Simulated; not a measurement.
# Li2BTeO6, a composed functional: a self-consistent calculation at fixed positions

Program: an electronic-structure code (development build), plane waves with its own PAW datasets. The cell is a known structure type with other elements put in, at an estimated volume. It was generated, and needn't be a real material.

## Input

Lengths are in Å, energies in eV and positions fractional. Keys for the starting density, mixing and convergence are left out.

```yaml
crystal:
  lattice:
    - [2.430085, 4.209029, 0.0]
    - [-2.430085, 4.209029, 0.0]
    - [0.0, -2.806019, 4.648419]
  atoms:
    - { symbol: Li, position: [0.30167, 0.30167, 0.90501] }
    - { symbol: Li, position: [0.03233, 0.03233, 0.09699] }
    - { symbol: B, position: [0.50701, 0.50701, 0.52103] }
    - { symbol: Te, position: [0.82695, 0.82695, 0.48085] }
    - { symbol: O, position: [0.873, 0.617, 0.725] }
    - { symbol: O, position: [0.235, 0.873, 0.725] }
    - { symbol: O, position: [0.617, 0.235, 0.725] }
    - { symbol: O, position: [0.103, 0.455, 0.275] }
    - { symbol: O, position: [0.717, 0.103, 0.275] }
    - { symbol: O, position: [0.455, 0.717, 0.275] }
kpoints:
  mp_grid: { grid: [5, 5, 4], shift: [0.5, 0.5, 0.5] }
magnetization:
  spin_polarized: false
scf:
  occupations: { method: fermi_dirac }
  lower_state_search: "off"
hamiltonian:
  pseudopotentials: { kind: paw }
  xc: { exchange: r2scan, correlation: pbe }
basis:
  ecutwfc: 500
```

## Result

- Free energy: -10970.2224 eV per cell, -1097.0222 eV per atom (its zero depends on the PAW datasets)
- Energy extrapolated to zero smearing: -10970.1060 eV per cell
- Valence electrons: 61
- k-points at the start of the run: 50
- Spin: not polarised

Electrons near each atom are the smooth valence density's integral over a sphere (radii in Å: Li 1.40, B 1.15, Te 1.40, O 0.95). The spheres may overlap, only waves up to 11 Å⁻¹ are summed, and the values aren't ionic charges.

| Atom | Electrons |
|---|---|
| Li 1 | 3.30 |
| Li 2 | 3.40 |
| B 3 | 2.56 |
| Te 4 | 15.96 |
| O 5 | 5.78 |
| O 6 | 5.78 |
| O 7 | 5.78 |
| O 8 | 5.80 |
| O 9 | 5.80 |
| O 10 | 5.80 |

Long-wave Fourier components of the smooth valence density, as its integral over the cell times exp(-iG·r), in electrons:

| h k l | d, Å | Re | Im |
|---|---|---|---|
| 0 0 1 | 4.648 | -15.0 | -1.22 |
| 0 1 0 | 4.029 | 3.40 | 9.96 |
| 1 0 0 | 4.029 | 3.40 | 9.96 |
| 1 1 -1 | 4.029 | 3.40 | -9.96 |
| 0 1 -1 | 3.603 | -2.64 | -11.3 |
| 1 0 -1 | 3.603 | -2.64 | -11.3 |
| 1 1 0 | 3.603 | -2.64 | 11.3 |
| 0 1 1 | 2.685 | -1.49 | -9.47 |
| 1 0 1 | 2.685 | -1.49 | -9.47 |
| 1 1 -2 | 2.685 | -1.49 | 9.46 |
| 1 -1 0 | 2.430 | 0.61 | 0.10 |
| 1 2 -1 | 2.430 | 0.61 | 0.10 |
| 2 1 -1 | 2.430 | 0.61 | -0.10 |
| 0 1 -2 | 2.325 | 4.20 | 5.42 |

This state isn't known to be the ground state.
